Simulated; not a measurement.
# Cu2Sc2O4, a composed functional: a self-consistent calculation at fixed positions

Program: an electronic-structure code (development build), plane waves with its own PAW datasets. The cell matches entry 4000158 of the Crystallography Open Database, at 1.017 times its volume per atom.

## Input

Lengths are in Å, energies in eV and positions fractional. Keys for the starting density, mixing and convergence are left out.

```yaml
crystal:
  lattice:
    - [3.23384982, 0.0, 0.0]
    - [-1.61697518, 2.80068568, 0.0]
    - [0.0, 0.0, 11.47060466]
  atoms:
    - { symbol: Cu, position: [0.3333, 0.6667, 0.25] }
    - { symbol: Cu, position: [0.6666, 0.3333, 0.75] }
    - { symbol: Sc, position: [0.0, 0.0, 0.0] }
    - { symbol: Sc, position: [0.0, 0.0, 0.5] }
    - { symbol: O, position: [0.3333, 0.6667, 0.08943] }
    - { symbol: O, position: [0.6666, 0.3333, 0.58943] }
    - { symbol: O, position: [0.3333, 0.6667, 0.41057] }
    - { symbol: O, position: [0.6667, 0.3334, 0.91057] }
kpoints:
  mp_grid: { grid: [6, 6, 2], shift: [0.0, 0.0, 0.5] }
magnetization:
  spin_polarized: false
scf:
  occupations: { method: fermi_dirac, width: 0.0136 }
  lower_state_search: "off"
hamiltonian:
  pseudopotentials: { kind: paw }
  xc:
    exchange: { pbe: { weight: 1.0, kappa: 0.778, mu: 0.2542 } }
    correlation: pbesol
basis:
  ecutwfc: 420
```

## Result

- Free energy: -19879.6879 eV per cell, -2484.9610 eV per atom (its zero depends on the PAW datasets)
- Energy extrapolated to zero smearing: -19879.6879 eV per cell
- Valence electrons: 84
- k-points at the start of the run: 36
- Spin: not polarised

Electrons near each atom are the smooth valence density's integral over a sphere (radii in Å: Cu 1.40, Sc 1.40, O 0.95). The spheres may overlap, only waves up to 11 Å⁻¹ are summed, and the values aren't ionic charges.

| Atom | Electrons |
|---|---|
| Cu 1 | 18.95 |
| Cu 2 | 18.95 |
| Sc 3 | 9.91 |
| Sc 4 | 9.91 |
| O 5 | 5.77 |
| O 6 | 5.78 |
| O 7 | 5.78 |
| O 8 | 5.77 |

Long-wave Fourier components of the smooth valence density, as its integral over the cell times exp(-iG·r), in electrons:

| h k l | d, Å | Re | Im |
|---|---|---|---|
| 0 0 2 | 5.735 | -7.09 | 0.00 |
| 0 0 4 | 2.868 | 29.8 | 0.00 |
| 0 1 0 | 2.801 | -10.9 | 0.00 |
| 1 -1 0 | 2.801 | -10.9 | -0.01 |
| 1 0 0 | 2.801 | -10.9 | -0.01 |
| 0 1 1 | 2.721 | 31.8 | 0.00 |
| 0 1 -1 | 2.721 | -31.8 | 0.00 |
| 1 -1 1 | 2.721 | 31.8 | 0.01 |
| 1 -1 -1 | 2.721 | -31.8 | -0.01 |
| 1 0 1 | 2.721 | -31.8 | -0.01 |
| 1 0 -1 | 2.721 | 31.8 | 0.01 |
| 0 1 2 | 2.517 | 20.6 | 0.00 |
| 0 1 -2 | 2.517 | 20.6 | 0.00 |
| 1 -1 2 | 2.517 | 20.6 | 0.00 |

This state isn't known to be the ground state.
